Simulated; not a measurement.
# As2Li6, r2SCAN: a self-consistent calculation at fixed positions

Program: an electronic-structure code (development build), plane waves with its own PAW datasets. The cell is strained, with displaced atoms. It was generated, and needn't be a real material.

## Input

Lengths are in Å, energies in eV and positions fractional. Keys for the starting density, mixing and convergence are left out.

```yaml
crystal:
  lattice:
    - [2.23999, 3.886404, 0.046431]
    - [-2.195789, 3.860885, 0.066533]
    - [-0.035788, 0.116108, 7.872721]
  atoms:
    - { symbol: As, position: [0.39181, 0.248139, 0.249756] }
    - { symbol: As, position: [0.639143, 0.675729, 0.7484] }
    - { symbol: Li, position: [0.051416, 0.000305, 0.242124] }
    - { symbol: Li, position: [0.988442, 0.005546, 0.709916] }
    - { symbol: Li, position: [0.339465, 0.311068, 0.588775] }
    - { symbol: Li, position: [0.583373, 0.705961, 0.045701] }
    - { symbol: Li, position: [0.360851, 0.273069, 0.929835] }
    - { symbol: Li, position: [0.65875, 0.741132, 0.376992] }
kpoints:
  mp_grid: { grid: [5, 5, 3], shift: [0.5, 0.0, 0.5] }
magnetization:
  spin_polarized: false
scf:
  occupations: { method: fermi_dirac }
  lower_state_search: "off"
hamiltonian:
  pseudopotentials: { kind: paw }
  xc: r2scan
basis:
  ecutwfc: 500
```

## Result

- Free energy: -10965.4114 eV per cell, -1370.6764 eV per atom (its zero depends on the PAW datasets)
- Energy extrapolated to zero smearing: -10965.4114 eV per cell
- Valence electrons: 48
- k-points at the start of the run: 38
- Spin: not polarised

Electrons near each atom are the smooth valence density's integral over a sphere (radii in Å: As 1.40, Li 1.40). The spheres may overlap, only waves up to 11 Å⁻¹ are summed, and the values aren't ionic charges.

| Atom | Electrons |
|---|---|
| As 1 | 14.26 |
| As 2 | 14.17 |
| Li 3 | 2.88 |
| Li 4 | 2.76 |
| Li 5 | 2.64 |
| Li 6 | 2.81 |
| Li 7 | 2.69 |
| Li 8 | 2.92 |

Long-wave Fourier components of the smooth valence density, as the integral over the cell of the density times exp(-iG·r), in electrons:

| h k l | d, Å | Re | Im |
|---|---|---|---|
| 0 0 1 | 7.870 | 0.15 | -0.15 |
| 0 0 2 | 3.935 | -23.8 | -0.79 |
| 1 1 0 | 3.872 | -13.0 | -2.34 |
| 1 0 0 | 3.868 | -18.2 | 0.55 |
| 0 1 0 | 3.830 | -2.69 | -1.26 |
| 1 1 1 | 3.516 | 15.5 | 1.91 |
| 1 0 1 | 3.481 | -14.8 | 1.35 |
| 0 1 1 | 3.475 | -17.7 | -5.41 |
| 1 0 -1 | 3.463 | 11.8 | -2.05 |
| 1 1 -1 | 3.435 | -15.0 | -3.79 |
| 0 1 -1 | 3.413 | 16.7 | 5.58 |
| 1 1 2 | 2.801 | 5.30 | -0.19 |
| 0 1 2 | 2.776 | -0.95 | 0.36 |
| 1 0 2 | 2.768 | 6.61 | -2.61 |

This state isn't known to be the ground state.
